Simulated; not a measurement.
# F6CaPb, a composed functional: a self-consistent calculation at fixed positions

Program: an electronic-structure code (development build), plane waves with its own PAW datasets. The cell is disordered. It was generated, and needn't be a real material.

## Input

Lengths are in Å, energies in eV and positions fractional. Keys for the starting density, mixing and convergence are left out.

```yaml
crystal:
  lattice:
    - [5.71352, -0.493028, -0.093828]
    - [-1.465829, 6.325495, 0.073769]
    - [0.886829, -0.294455, 4.525994]
  atoms:
    - { symbol: F, position: [0.944396, 0.258699, 0.259385] }
    - { symbol: F, position: [0.240794, 0.445005, 0.947784] }
    - { symbol: F, position: [0.817366, 0.336975, 0.88813] }
    - { symbol: F, position: [0.458204, 0.232344, 0.771327] }
    - { symbol: F, position: [0.231776, 0.098174, 0.343293] }
    - { symbol: F, position: [0.557394, 0.014942, 0.128347] }
    - { symbol: Ca, position: [0.605355, 0.609382, 0.386021] }
    - { symbol: Pb, position: [0.128752, 0.825242, 0.822327] }
kpoints:
  mp_grid: { grid: [4, 3, 4], shift: [0.0, 0.0, 0.5] }
magnetization:
  spin_polarized: false
scf:
  occupations: { method: fermi_dirac }
  lower_state_search: "off"
hamiltonian:
  pseudopotentials: { kind: paw }
  xc: { exchange: pbe, correlation: pbe }
basis:
  ecutwfc: 420
```

## Result

- Free energy: -18563.9029 eV per cell, -2320.4879 eV per atom (its zero depends on the PAW datasets)
- Energy extrapolated to zero smearing: -18563.7770 eV per cell
- Valence electrons: 66
- k-points at the start of the run: 24
- Spin: not polarised

Electrons near each atom are the smooth valence density's integral over a sphere (radii in Å: F 0.96, Ca 1.40, Pb 1.40). The spheres may overlap, only waves up to 11 Å⁻¹ are summed, and the values aren't ionic charges.

| Atom | Electrons |
|---|---|
| F 1 | 6.42 |
| F 2 | 6.51 |
| F 3 | 6.44 |
| F 4 | 6.48 |
| F 5 | 6.48 |
| F 6 | 6.49 |
| Ca 7 | 8.08 |
| Pb 8 | 11.63 |

Long-wave Fourier components of the smooth valence density, as its integral over the cell times exp(-iG·r), in electrons:

| h k l | d, Å | Re | Im |
|---|---|---|---|
| 0 1 0 | 6.171 | 1.81 | -10.8 |
| 1 0 0 | 5.385 | -1.05 | -7.49 |
| 1 -1 0 | 4.833 | -4.29 | -7.64 |
| 0 0 1 | 4.542 | 11.4 | 0.62 |
| 1 0 1 | 3.783 | 10.3 | -0.11 |
| 0 1 -1 | 3.732 | 3.05 | 0.40 |
| 1 -1 1 | 3.645 | 0.10 | -2.35 |
| 0 1 1 | 3.588 | -4.51 | -8.56 |
| 1 1 0 | 3.565 | 2.03 | -5.70 |
| 1 0 -1 | 3.227 | -3.38 | -4.73 |
| 1 -2 0 | 3.106 | -11.2 | -16.0 |
| 0 2 0 | 3.086 | -5.04 | 2.17 |
| 1 -1 -1 | 3.053 | -26.7 | 8.74 |
| 1 1 1 | 2.923 | -16.3 | 20.3 |

This state isn't known to be the ground state.
